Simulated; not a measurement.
# BaSnAg2Se3, r2SCAN: a self-consistent calculation at fixed positions

Program: an electronic-structure code (development build), plane waves with its own PAW datasets. The cell is a crystal's, with a point defect. It was generated, and needn't be a real material.

## Input

Lengths are in Å, energies in eV and positions fractional. Keys for the starting density, mixing and convergence are left out.

```yaml
crystal:
  lattice:
    - [-3.673577, 4.192606, 3.727083]
    - [3.661115, -4.076542, 3.576673]
    - [3.657055, 4.062035, -3.589631]
  atoms:
    - { symbol: Ba, position: [0.001538, 0.989491, 0.996382] }
    - { symbol: Sn, position: [0.493489, 0.997368, 0.493119] }
    - { symbol: Ag, position: [0.204734, 0.497954, 0.704731] }
    - { symbol: Ag, position: [0.797, 0.495085, 0.290225] }
    - { symbol: Se, position: [0.5335, 0.394065, 0.532596] }
    - { symbol: Se, position: [0.473308, 0.998198, 0.869983] }
    - { symbol: Se, position: [0.123011, 0.599206, 0.133422] }
kpoints:
  mp_grid: { grid: [3, 4, 4], shift: [0.5, 0.0, 0.0] }
magnetization:
  spin_polarized: false
scf:
  occupations: { method: fermi_dirac }
  lower_state_search: "off"
hamiltonian:
  pseudopotentials: { kind: paw }
  xc: r2scan
basis:
  ecutwfc: 500
```

## Result

- Free energy: -43649.5151 eV per cell, -6235.6450 eV per atom (its zero depends on the PAW datasets)
- Energy extrapolated to zero smearing: -43649.5081 eV per cell
- Valence electrons: 110
- k-points at the start of the run: 26
- Spin: not polarised

Electrons near each atom are the smooth valence density's integral over a sphere (radii in Å: Ba 1.40, Sn 1.40, Ag 1.40, Se 1.40). The spheres may overlap, only waves up to 11 Å⁻¹ are summed, and the values aren't ionic charges.

| Atom | Electrons |
|---|---|
| Ba 1 | 7.28 |
| Sn 2 | 12.38 |
| Ag 3 | 17.88 |
| Ag 4 | 17.95 |
| Se 5 | 15.15 |
| Se 6 | 15.12 |
| Se 7 | 15.13 |

Long-wave Fourier components of the smooth valence density, as its integral over the cell times exp(-iG·r), in electrons:

| h k l | d, Å | Re | Im |
|---|---|---|---|
| 1 0 0 | 5.558 | -13.0 | -9.81 |
| 1 -1 0 | 5.486 | -33.5 | -11.4 |
| 0 0 1 | 5.465 | -8.28 | 2.21 |
| 0 1 -1 | 5.382 | 9.36 | -1.76 |
| 1 0 -1 | 5.177 | 1.82 | 9.61 |
| 0 1 0 | 5.160 | -23.3 | -0.40 |
| 1 -1 1 | 4.126 | -30.5 | 12.0 |
| 1 -1 -1 | 3.659 | 13.8 | 5.32 |
| 1 1 -1 | 3.650 | 12.6 | 6.38 |
| 2 -1 0 | 3.268 | 33.2 | 22.3 |
| 1 0 1 | 3.255 | 38.8 | -24.8 |
| 1 -2 1 | 3.191 | 36.5 | -25.4 |
| 0 1 -2 | 3.187 | 23.4 | -31.9 |
| 2 0 -1 | 3.074 | -5.07 | -10.1 |

This state isn't known to be the ground state.
